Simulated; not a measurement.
# Mg2S2O8Pt, a composed functional: a self-consistent calculation at fixed positions

Program: an electronic-structure code (development build), plane waves with its own PAW datasets. The cell is a crystal's, with a point defect. It was generated, and needn't be a real material.

## Input

Lengths are in Å, energies in eV and positions fractional. Keys for the starting density, mixing and convergence are left out.

```yaml
crystal:
  lattice:
    - [2.799812, 4.091617, -0.006]
    - [2.695496, -4.02313, 0.028539]
    - [-0.028298, 0.028469, -6.91529]
  atoms:
    - { symbol: Mg, position: [0.966455, 0.971469, 0.995251] }
    - { symbol: Mg, position: [0.99, 0.005091, 0.49667] }
    - { symbol: S, position: [0.3325, 0.6046, 0.751646] }
    - { symbol: S, position: [0.601594, 0.375829, 0.265575] }
    - { symbol: O, position: [0.270223, 0.753951, 0.941892] }
    - { symbol: O, position: [0.755397, 0.258326, 0.436928] }
    - { symbol: O, position: [0.736053, 0.214374, 0.068041] }
    - { symbol: O, position: [0.276623, 0.721061, 0.582933] }
    - { symbol: O, position: [0.748095, 0.774729, 0.738811] }
    - { symbol: O, position: [0.24749, 0.212219, 0.250952] }
    - { symbol: O, position: [0.777743, 0.729759, 0.218841] }
    - { symbol: O, position: [0.204985, 0.288593, 0.770766] }
    - { symbol: Pt, position: [0.377837, 0.793537, 0.275779] }
kpoints:
  mp_grid: { grid: [4, 4, 3], shift: [0.5, 0.5, 0.0] }
magnetization:
  spin_polarized: false
scf:
  occupations: { method: fermi_dirac, width: 0.0174 }
  lower_state_search: "off"
hamiltonian:
  pseudopotentials: { kind: paw }
  xc: { exchange: rpbe, correlation: lyp }
total_charge: 1
basis:
  ecutwfc: 420
```

## Result

- Free energy: -22750.2070 eV per cell, -1750.0159 eV per atom (its zero depends on the PAW datasets)
- Energy extrapolated to zero smearing: -22750.2051 eV per cell
- Valence electrons: 97
- k-points at the start of the run: 24
- Spin: not polarised

Electrons near each atom are the smooth valence density's integral over a sphere (radii in Å: Mg 1.40, S 1.32, O 0.95, Pt 1.40). The spheres may overlap, only waves up to 11 Å⁻¹ are summed, and the values aren't ionic charges.

| Atom | Electrons |
|---|---|
| Mg 1 | 9.42 |
| Mg 2 | 9.05 |
| S 3 | 9.23 |
| S 4 | 7.18 |
| O 5 | 5.80 |
| O 6 | 5.73 |
| O 7 | 5.60 |
| O 8 | 6.10 |
| O 9 | 5.59 |
| O 10 | 5.73 |
| O 11 | 5.79 |
| O 12 | 5.99 |
| Pt 13 | 16.81 |

Long-wave Fourier components of the smooth valence density, as its integral over the cell times exp(-iG·r), in electrons:

| h k l | d, Å | Re | Im |
|---|---|---|---|
| 0 0 1 | 6.915 | -1.16 | -15.3 |
| 1 0 0 | 4.604 | 1.60 | -8.12 |
| 0 1 0 | 4.496 | 14.5 | 14.6 |
| 1 -1 0 | 4.056 | 3.15 | 11.4 |
| 1 0 -1 | 3.836 | -1.79 | -8.11 |
| 1 0 1 | 3.828 | 4.92 | 12.0 |
| 0 1 -1 | 3.790 | 1.58 | 5.75 |
| 0 1 1 | 3.750 | 1.10 | -4.92 |
| 1 -1 1 | 3.512 | -3.49 | 7.88 |
| 1 -1 -1 | 3.486 | 7.96 | -10.8 |
| 0 0 2 | 3.458 | -8.33 | 2.94 |
| 1 0 -2 | 2.767 | 15.5 | 11.0 |
| 1 0 2 | 2.762 | 24.7 | 8.29 |
| 0 1 -2 | 2.756 | 12.7 | -9.39 |

This state isn't known to be the ground state.
